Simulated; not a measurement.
# SrNiO3, HSE06: a self-consistent calculation at fixed positions

Program: an electronic-structure code (development build), plane waves with its own PAW datasets. The cell is a known structure type with other elements put in, at an estimated volume. It was generated, and needn't be a real material.

## Input

Lengths are in Å, energies in eV and positions fractional. Keys for the starting density, mixing and convergence are left out.

```yaml
crystal:
  lattice:
    - [3.71291, 0.0, 0.0]
    - [0.0, 3.71291, 0.0]
    - [0.0, 0.0, 3.71291]
  atoms:
    - { symbol: Sr, position: [0.0, 0.0, 0.0] }
    - { symbol: Ni, position: [0.5, 0.5, 0.5], spin: 2.0 }
    - { symbol: O, position: [0.0, 0.5, 0.5] }
    - { symbol: O, position: [0.5, 0.0, 0.5] }
    - { symbol: O, position: [0.5, 0.5, 0.0] }
kpoints:
  mp_grid: { grid: [5, 5, 5], shift: [0, 0, 0] }
magnetization:
  spin_polarized: true
scf:
  occupations: { method: fermi_dirac, width: 0.0759 }
hamiltonian:
  pseudopotentials: { kind: paw }
  xc: hse06
basis:
  ecutwfc: 420
```

## Result

- Free energy: -11085.9021 eV per cell, -2217.1804 eV per atom (its zero depends on the PAW datasets)
- Energy extrapolated to zero smearing: -11085.8892 eV per cell
- Valence electrons: 46
- k-points at the start of the run: 10
- Spin: collinear
- Total spin moment of the cell: about 0.0 μB

Electrons near each atom are the smooth valence density's integral over a sphere (radii in Å: Sr 1.40, Ni 1.38, O 0.95). The spheres may overlap, only waves up to 11 Å⁻¹ are summed, and the values aren't ionic charges. The spin moments are the program's own, from other spheres that don't overlap.

| Atom | Electrons | Spin moment, μB |
|---|---|---|
| Sr 1 | 8.19 | 0.01 |
| Ni 2 | 19.22 | 0.92 |
| O 3 | 5.72 | -0.31 |
| O 4 | 5.72 | -0.31 |
| O 5 | 5.72 | -0.31 |

Long-wave Fourier components of the smooth valence density, as its integral over the cell times exp(-iG·r), in electrons:

| h k l | d, Å | Re | Im |
|---|---|---|---|
| 0 0 1 | 3.713 | -13.7 | 0.00 |
| 0 1 0 | 3.713 | -13.7 | 0.00 |
| 1 0 0 | 3.713 | -13.7 | 0.00 |
| 0 1 1 | 2.625 | 12.3 | 0.00 |
| 0 1 -1 | 2.625 | 12.3 | 0.00 |
| 1 0 1 | 2.625 | 12.3 | 0.00 |
| 1 0 -1 | 2.625 | 12.3 | 0.00 |
| 1 1 0 | 2.625 | 12.3 | 0.00 |
| 1 -1 0 | 2.625 | 12.3 | 0.00 |
| 1 1 1 | 2.144 | 1.65 | 0.00 |
| 1 1 -1 | 2.144 | 1.65 | 0.00 |
| 1 -1 1 | 2.144 | 1.65 | 0.00 |
| 1 -1 -1 | 2.144 | 1.65 | 0.00 |
| 0 0 2 | 1.857 | 19.7 | 0.00 |

This state isn't known to be the ground state.
